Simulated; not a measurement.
# W2Hg2S8, r2SCAN: a self-consistent calculation at fixed positions

Program: an electronic-structure code (development build), plane waves with its own PAW datasets. The cell is a slab in vacuum. It was generated, and needn't be a real material.

## Input

Lengths are in Å, energies in eV and positions fractional. Keys for the starting density, mixing and convergence are left out.

```yaml
crystal:
  lattice:
    - [7.697929, 0.0, 0.0]
    - [-3.394324, -6.576492, 0.0]
    - [0.0, 0.0, 14.546443]
  atoms:
    - { symbol: W, position: [0.33129, 0.386297, 0.359118] }
    - { symbol: W, position: [0.149376, 0.898557, 0.158568] }
    - { symbol: Hg, position: [0.54869, 0.52671, 0.059732] }
    - { symbol: Hg, position: [0.752429, 0.147979, 0.253516] }
    - { symbol: S, position: [0.242535, 0.213916, 0.045895] }
    - { symbol: S, position: [0.060051, 0.131141, 0.268271] }
    - { symbol: S, position: [0.872095, 0.853668, 0.068879] }
    - { symbol: S, position: [0.423918, 0.138532, 0.243976] }
    - { symbol: S, position: [0.487231, 0.63449, 0.263795] }
    - { symbol: S, position: [0.812721, 0.275159, 0.045404] }
    - { symbol: S, position: [0.997826, 0.650189, 0.24313] }
    - { symbol: S, position: [0.298698, 0.784647, 0.066503] }
kpoints:
  mp_grid: { grid: [3, 3, 1], shift: [0.0, 0.0, 0.0] }
magnetization:
  spin_polarized: false
scf:
  occupations: { method: fermi_dirac }
  lower_state_search: "off"
hamiltonian:
  pseudopotentials: { kind: paw }
  xc: r2scan
basis:
  ecutwfc: 500
```

## Result

- Free energy: -55689.7926 eV per cell, -4640.8160 eV per atom (its zero depends on the PAW datasets)
- Energy extrapolated to zero smearing: -55689.6116 eV per cell
- Valence electrons: 116
- k-points at the start of the run: 5
- Spin: not polarised

Electrons near each atom are the smooth valence density's integral over a sphere (radii in Å: W 1.40, Hg 1.40, S 1.32). The spheres may overlap, only waves up to 11 Å⁻¹ are summed, and the values aren't ionic charges.

| Atom | Electrons |
|---|---|
| W 1 | 12.21 |
| W 2 | 12.80 |
| Hg 3 | 18.48 |
| Hg 4 | 18.50 |
| S 5 | 5.11 |
| S 6 | 5.32 |
| S 7 | 5.22 |
| S 8 | 5.31 |
| S 9 | 5.29 |
| S 10 | 4.81 |
| S 11 | 5.50 |
| S 12 | 5.31 |

Long-wave Fourier components of the smooth valence density, as its integral over the cell times exp(-iG·r), in electrons:

| h k l | d, Å | Re | Im |
|---|---|---|---|
| 0 0 1 | 14.546 | 37.8 | -79.6 |
| 0 0 2 | 7.273 | -17.5 | -23.0 |
| 1 0 0 | 6.840 | -11.0 | -2.87 |
| 0 1 0 | 6.577 | -1.36 | -12.7 |
| 1 -1 0 | 6.441 | 17.9 | -2.21 |
| 1 0 1 | 6.190 | -5.68 | 7.29 |
| 1 0 -1 | 6.190 | -3.24 | 1.61 |
| 0 1 1 | 5.992 | -13.7 | 2.89 |
| 0 1 -1 | 5.992 | 9.87 | 17.3 |
| 1 -1 1 | 5.890 | 8.90 | -16.2 |
| 1 -1 -1 | 5.890 | 8.23 | -7.59 |
| 1 0 2 | 4.983 | -7.41 | -6.74 |
| 1 0 -2 | 4.983 | -13.9 | -1.96 |
| 0 1 2 | 4.878 | -4.62 | 5.01 |

This state isn't known to be the ground state.
